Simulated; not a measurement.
# GaNi2Hf, r2SCAN: a self-consistent calculation at fixed positions

Program: an electronic-structure code (development build), plane waves with its own PAW datasets. The cell is strained, with displaced atoms. It was generated, and needn't be a real material.

## Input

Lengths are in Å, energies in eV and positions fractional. Keys for the starting density, mixing and convergence are left out.

```yaml
crystal:
  lattice:
    - [0.047388, 3.097115, 3.049143]
    - [3.048236, 0.026413, 3.070118]
    - [3.024669, 3.094524, 0.04998]
  atoms:
    - { symbol: Ga, position: [0.010166, 0.978364, 0.000754] }
    - { symbol: Ni, position: [0.271055, 0.224947, 0.2692] }
    - { symbol: Ni, position: [0.774489, 0.749585, 0.73461] }
    - { symbol: Hf, position: [0.504253, 0.500398, 0.506306] }
kpoints:
  mp_grid: { grid: [5, 5, 5], shift: [0.5, 0.5, 0.0] }
magnetization:
  spin_polarized: false
scf:
  occupations: { method: fermi_dirac }
  lower_state_search: "off"
hamiltonian:
  pseudopotentials: { kind: paw }
  xc: r2scan
basis:
  ecutwfc: 500
```

## Result

- Free energy: -31216.0916 eV per cell, -7804.0229 eV per atom (its zero depends on the PAW datasets)
- Energy extrapolated to zero smearing: -31216.0568 eV per cell
- Valence electrons: 75
- k-points at the start of the run: 63
- Spin: not polarised

Electrons near each atom are the smooth valence density's integral over a sphere (radii in Å: Ga 1.40, Ni 1.38, Hf 1.40). The spheres may overlap, only waves up to 11 Å⁻¹ are summed, and the values aren't ionic charges.

| Atom | Electrons |
|---|---|
| Ga 1 | 12.31 |
| Ni 2 | 17.88 |
| Ni 3 | 17.89 |
| Hf 4 | 24.15 |

Long-wave Fourier components of the smooth valence density, as the integral over the cell of the density times exp(-iG·r), in electrons:

| h k l | d, Å | Re | Im |
|---|---|---|---|
| 1 1 1 | 3.562 | -8.68 | 1.95 |
| 0 1 0 | 3.521 | -7.06 | 1.58 |
| 1 0 0 | 3.487 | -8.88 | -0.17 |
| 0 0 1 | 3.484 | -12.3 | 0.75 |
| 1 0 1 | 3.082 | -0.35 | 2.47 |
| 1 1 0 | 3.034 | -0.69 | 1.88 |
| 0 1 1 | 3.012 | -0.87 | -1.41 |
| 2 1 1 | 2.172 | 42.4 | -6.09 |
| 1 2 1 | 2.163 | 42.6 | 0.66 |
| 1 1 2 | 2.163 | 42.5 | -2.89 |
| 0 1 -1 | 2.152 | 42.1 | 3.52 |
| 1 -1 0 | 2.146 | 41.8 | -6.67 |
| 1 0 -1 | 2.113 | 41.6 | -3.11 |
| 2 1 2 | 1.865 | -6.77 | 2.03 |

This state isn't known to be the ground state. Spin polarisation was switched off, and a magnetic state may lie much lower.
